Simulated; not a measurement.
# O6Ca2Pt2, a composed functional: a self-consistent calculation at fixed positions

Program: an electronic-structure code (development build), plane waves with its own PAW datasets. The cell is strained, with displaced atoms. It was generated, and needn't be a real material.

## Input

Lengths are in Å, energies in eV and positions fractional. Keys for the starting density, mixing and convergence are left out.

```yaml
crystal:
  lattice:
    - [3.094915, -0.053439, -0.061463]
    - [1.632256, -5.092633, -0.033082]
    - [0.144562, -0.003484, -7.422744]
  atoms:
    - { symbol: O, position: [0.980626, 0.179183, 0.758043] }
    - { symbol: O, position: [0.101926, 0.833031, 0.255132] }
    - { symbol: Ca, position: [0.263704, 0.485387, 0.766568] }
    - { symbol: Ca, position: [0.771766, 0.491753, 0.236496] }
    - { symbol: O, position: [0.656444, 0.74246, 0.969216] }
    - { symbol: O, position: [0.438537, 0.26119, 0.468924] }
    - { symbol: O, position: [0.375803, 0.224603, 0.04406] }
    - { symbol: O, position: [0.627307, 0.764731, 0.542195] }
    - { symbol: Pt, position: [0.987286, 0.003299, 0.001893] }
    - { symbol: Pt, position: [0.02655, 0.994384, 0.510678] }
kpoints:
  mp_grid: { grid: [4, 2, 2], shift: [0, 0, 0] }
magnetization:
  spin_polarized: false
scf:
  occupations: { method: fermi_dirac, width: 0.0104 }
hamiltonian:
  pseudopotentials: { kind: paw }
  xc:
    exchange: pbe
    correlation: pbe
    exx: { coeff: 0.395, omega: 0.16 }
basis:
  ecutwfc: 420
```

## Result

The hybrid ran on the mesh above. Its free energy and density were then corrected to a 6×4×3 mesh, by adding the change that a PBE run showed between the two meshes.

- Free energy: -32091.5291 eV per cell, -3209.1529 eV per atom (its zero depends on the PAW datasets)
- Valence electrons: 92
- k-points at the start of the run: 12
- Spin: not polarised

Electrons near each atom are the smooth valence density's integral over a sphere (radii in Å: O 0.95, Ca 1.40, Pt 1.40). The spheres may overlap, only waves up to 11 Å⁻¹ are summed, and the values aren't ionic charges.

| Atom | Electrons |
|---|---|
| O 1 | 5.78 |
| O 2 | 5.72 |
| Ca 3 | 8.67 |
| Ca 4 | 8.56 |
| O 5 | 5.76 |
| O 6 | 5.73 |
| O 7 | 5.86 |
| O 8 | 5.80 |
| Pt 9 | 17.57 |
| Pt 10 | 17.48 |

Long-wave Fourier components of the smooth valence density, as the integral over the cell of the density times exp(-iG·r), in electrons:

| h k l | d, Å | Re | Im |
|---|---|---|---|
| 0 0 1 | 7.418 | 1.71 | 0.79 |
| 0 1 0 | 5.064 | 19.6 | -1.03 |
| 0 1 -1 | 4.182 | -5.58 | -1.24 |
| 0 1 1 | 4.182 | 3.97 | -0.63 |
| 0 0 2 | 3.709 | 19.7 | -2.23 |
| 0 1 -2 | 2.992 | 28.0 | 3.49 |
| 0 1 2 | 2.992 | 28.5 | -1.16 |
| 1 1 0 | 2.986 | 14.8 | -1.29 |
| 1 0 0 | 2.929 | 15.9 | -0.93 |
| 1 1 1 | 2.807 | -4.65 | -0.72 |
| 1 0 1 | 2.760 | 6.59 | 2.19 |
| 1 1 -1 | 2.734 | 0.23 | 1.24 |
| 1 0 -1 | 2.691 | -2.91 | 1.02 |
| 0 2 0 | 2.532 | 7.16 | 1.64 |

This state isn't known to be the ground state.
